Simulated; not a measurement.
# Sc2Si2Au2, PBE: a self-consistent calculation at fixed positions

Program: an electronic-structure code (development build), plane waves with its own PAW datasets. The cell is a crystal's, with a point defect. It was generated, and needn't be a real material.

## Input

Lengths are in Å, energies in eV and positions fractional. Keys for the starting density, mixing and convergence are left out.

```yaml
crystal:
  lattice:
    - [4.334692, -0.008881, 0.002812]
    - [-2.175037, 3.734608, 0.012788]
    - [0.004542, 0.026472, 6.948418]
  atoms:
    - { symbol: Sc, position: [0.999937, 0.997001, 0.502613] }
    - { symbol: Si, position: [0.670685, 0.339824, 0.21332] }
    - { symbol: Au, position: [0.65983, 0.342315, 0.784889] }
    - { symbol: Sc, position: [0.991914, 0.987144, 0.996358] }
    - { symbol: Si, position: [0.340458, 0.661321, 0.288651] }
    - { symbol: Au, position: [0.336058, 0.685528, 0.6997] }
kpoints:
  mp_grid: { grid: [5, 5, 3], shift: [0.5, 0.5, 0.5] }
magnetization:
  spin_polarized: false
scf:
  occupations: { method: fermi_dirac }
  lower_state_search: "off"
hamiltonian:
  pseudopotentials: { kind: paw }
  xc: pbe
basis:
  ecutwfc: 420
```

## Result

- Free energy: -31844.2782 eV per cell, -5307.3797 eV per atom (its zero depends on the PAW datasets)
- Energy extrapolated to zero smearing: -31844.2134 eV per cell
- Valence electrons: 68
- k-points at the start of the run: 38
- Spin: not polarised

Electrons near each atom are the smooth valence density's integral over a sphere (radii in Å: Sc 1.40, Si 1.40, Au 1.40). The spheres may overlap, only waves up to 11 Å⁻¹ are summed, and the values aren't ionic charges.

| Atom | Electrons |
|---|---|
| Sc 1 | 9.51 |
| Si 2 | 3.30 |
| Au 3 | 18.14 |
| Sc 4 | 9.47 |
| Si 5 | 3.31 |
| Au 6 | 18.15 |

Long-wave Fourier components of the smooth valence density, as the integral over the cell of the density times exp(-iG·r), in electrons:

| h k l | d, Å | Re | Im |
|---|---|---|---|
| 0 0 1 | 6.948 | -1.65 | 27.4 |
| 1 -1 0 | 3.755 | -0.50 | -1.72 |
| 1 0 0 | 3.741 | -1.46 | 0.27 |
| 0 1 0 | 3.730 | -0.06 | 1.90 |
| 0 0 2 | 3.474 | -11.1 | -2.06 |
| 1 -1 -1 | 3.307 | -0.41 | 4.32 |
| 1 0 1 | 3.301 | 0.50 | -4.62 |
| 1 -1 1 | 3.300 | 2.71 | -17.0 |
| 0 1 1 | 3.297 | -0.74 | -15.8 |
| 1 0 -1 | 3.287 | 0.62 | 17.8 |
| 0 1 -1 | 3.276 | 0.75 | 3.80 |
| 1 -1 -2 | 2.553 | 11.4 | -0.35 |
| 1 0 2 | 2.552 | 12.1 | 0.33 |
| 0 1 2 | 2.552 | 27.8 | 0.76 |

This state isn't known to be the ground state.
